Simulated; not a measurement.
# In8Yb2Ni2, r2SCAN: a self-consistent calculation at fixed positions

Program: an electronic-structure code (development build), plane waves with its own PAW datasets. The cell is strained, with displaced atoms. It was generated, and needn't be a real material.

## Input

Lengths are in Å, energies in eV and positions fractional. Keys for the starting density, mixing and convergence are left out.

```yaml
crystal:
  lattice:
    - [4.405942, -0.004351, 0.067416]
    - [2.211185, -8.235006, 0.22827]
    - [-0.111563, 0.170544, -7.199164]
  atoms:
    - { symbol: In, position: [0.519572, 0.99711, 0.992147] }
    - { symbol: In, position: [0.519807, 0.978452, 0.485491] }
    - { symbol: In, position: [0.989441, 0.156112, 0.749297] }
    - { symbol: In, position: [0.104872, 0.859, 0.229541] }
    - { symbol: Yb, position: [0.102926, 0.755204, 0.754283] }
    - { symbol: Yb, position: [0.923564, 0.244131, 0.240131] }
    - { symbol: In, position: [0.360703, 0.387718, 0.940044] }
    - { symbol: In, position: [0.657596, 0.600024, 0.464801] }
    - { symbol: In, position: [0.680666, 0.603213, 0.01631] }
    - { symbol: In, position: [0.272812, 0.360813, 0.538911] }
    - { symbol: Ni, position: [0.767774, 0.484579, 0.725869] }
    - { symbol: Ni, position: [0.224908, 0.566031, 0.238552] }
kpoints:
  mp_grid: { grid: [4, 3, 3], shift: [0.0, 0.5, 0.0] }
magnetization:
  spin_polarized: false
scf:
  occupations: { method: cold, width: 0.044 }
  lower_state_search: standard
hamiltonian:
  pseudopotentials: { kind: paw }
  xc: r2scan
basis:
  ecutwfc: 500
```

## Result

- Free energy: -84199.1065 eV per cell, -7016.5922 eV per atom (its zero depends on the PAW datasets)
- Energy extrapolated to zero smearing: -84199.1065 eV per cell
- Valence electrons: 188
- k-points at the start of the run: 19
- Spin: not polarised

Electrons near each atom are the smooth valence density's integral over a sphere (radii in Å: In 1.40, Yb 1.40, Ni 1.38). The spheres may overlap, only waves up to 11 Å⁻¹ are summed, and the values aren't ionic charges.

| Atom | Electrons |
|---|---|
| In 1 | 11.47 |
| In 2 | 11.45 |
| In 3 | 11.50 |
| In 4 | 11.58 |
| Yb 5 | 22.03 |
| Yb 6 | 22.02 |
| In 7 | 11.67 |
| In 8 | 11.82 |
| In 9 | 11.74 |
| In 10 | 11.63 |
| Ni 11 | 18.18 |
| Ni 12 | 17.74 |

Long-wave Fourier components of the smooth valence density, as its integral over the cell times exp(-iG·r), in electrons:

| h k l | d, Å | Re | Im |
|---|---|---|---|
| 0 1 0 | 8.226 | -29.5 | 3.81 |
| 0 0 1 | 7.191 | 1.83 | 2.83 |
| 0 1 -1 | 5.545 | 11.1 | 6.06 |
| 0 1 1 | 5.291 | -8.10 | -2.67 |
| 1 1 0 | 4.255 | 12.4 | -9.07 |
| 1 0 0 | 4.254 | 17.9 | -5.66 |
| 0 2 0 | 4.113 | 5.93 | -4.67 |
| 1 1 -1 | 3.731 | 6.22 | 11.5 |
| 1 0 -1 | 3.689 | 8.01 | 0.17 |
| 0 2 -1 | 3.645 | 6.90 | -4.50 |
| 1 0 1 | 3.633 | -9.77 | -1.83 |
| 1 1 1 | 3.597 | 6.89 | 0.37 |
| 0 0 2 | 3.595 | -34.2 | -3.82 |
| 0 2 1 | 3.500 | -7.76 | -0.93 |

This state isn't known to be the ground state.
